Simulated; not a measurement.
# F6NaVCd2, HSE06: a self-consistent calculation at fixed positions

Program: an electronic-structure code (development build), plane waves with its own PAW datasets. The cell is a known structure type with other elements put in, at an estimated volume. It was generated, and needn't be a real material.

## Input

Lengths are in Å, energies in eV and positions fractional. Keys for the starting density, mixing and convergence are left out.

```yaml
crystal:
  lattice:
    - [0.0, 3.872899, 3.872899]
    - [3.872899, 0.0, 3.872899]
    - [3.872899, 3.872899, 0.0]
  atoms:
    - { symbol: F, position: [0.77, 0.23, 0.23] }
    - { symbol: F, position: [0.23, 0.77, 0.23] }
    - { symbol: F, position: [0.23, 0.77, 0.77] }
    - { symbol: F, position: [0.77, 0.23, 0.77] }
    - { symbol: F, position: [0.23, 0.23, 0.77] }
    - { symbol: F, position: [0.77, 0.77, 0.23] }
    - { symbol: Na, position: [0.5, 0.5, 0.5] }
    - { symbol: V, position: [0.0, 0.0, 0.0] }
    - { symbol: Cd, position: [0.25, 0.25, 0.25] }
    - { symbol: Cd, position: [0.75, 0.75, 0.75] }
kpoints:
  mp_grid: { grid: [2, 2, 2], shift: [0, 0, 0] }
magnetization:
  spin_polarized: false
scf:
  occupations: { method: cold, width: 0.1529 }
hamiltonian:
  pseudopotentials: { kind: paw }
  xc: hse06
basis:
  ecutwfc: 420
```

## Result

The hybrid ran on the mesh above. Its free energy and density were then corrected to a 4×4×4 mesh, by adding the change that a PBE run showed between the two meshes.

- Free energy: -25764.0766 eV per cell, -2576.4077 eV per atom (its zero depends on the PAW datasets)
- Valence electrons: 104
- k-points at the start of the run: 3
- Spin: not polarised

Electrons near each atom are the smooth valence density's integral over a sphere (radii in Å: F 0.96, Na 1.40, V 1.40, Cd 1.40). The spheres may overlap, only waves up to 11 Å⁻¹ are summed, and the values aren't ionic charges.

| Atom | Electrons |
|---|---|
| F 1 | 6.81 |
| F 2 | 6.81 |
| F 3 | 6.81 |
| F 4 | 6.81 |
| F 5 | 6.81 |
| F 6 | 6.81 |
| Na 7 | 8.98 |
| V 8 | 15.06 |
| Cd 9 | 18.61 |
| Cd 10 | 18.61 |

Long-wave Fourier components of the smooth valence density, as its integral over the cell times exp(-iG·r), in electrons:

| h k l | d, Å | Re | Im |
|---|---|---|---|
| 0 0 1 | 4.472 | 7.21 | 0.00 |
| 0 1 0 | 4.472 | 7.21 | 0.00 |
| 1 0 0 | 4.472 | 7.21 | 0.00 |
| 1 1 1 | 4.472 | 7.21 | 0.00 |
| 0 1 1 | 3.873 | -1.72 | 0.00 |
| 1 0 1 | 3.873 | -1.72 | 0.00 |
| 1 1 0 | 3.873 | -1.72 | 0.00 |
| 1 2 1 | 2.739 | 29.6 | 0.00 |
| 2 1 1 | 2.739 | 29.6 | 0.00 |
| 0 1 -1 | 2.739 | 29.6 | 0.00 |
| 1 0 -1 | 2.739 | 29.6 | 0.00 |
| 1 1 2 | 2.739 | 29.6 | 0.00 |
| 1 -1 0 | 2.739 | 29.6 | 0.00 |
| 0 1 2 | 2.335 | -0.32 | 0.00 |

This state isn't known to be the ground state.
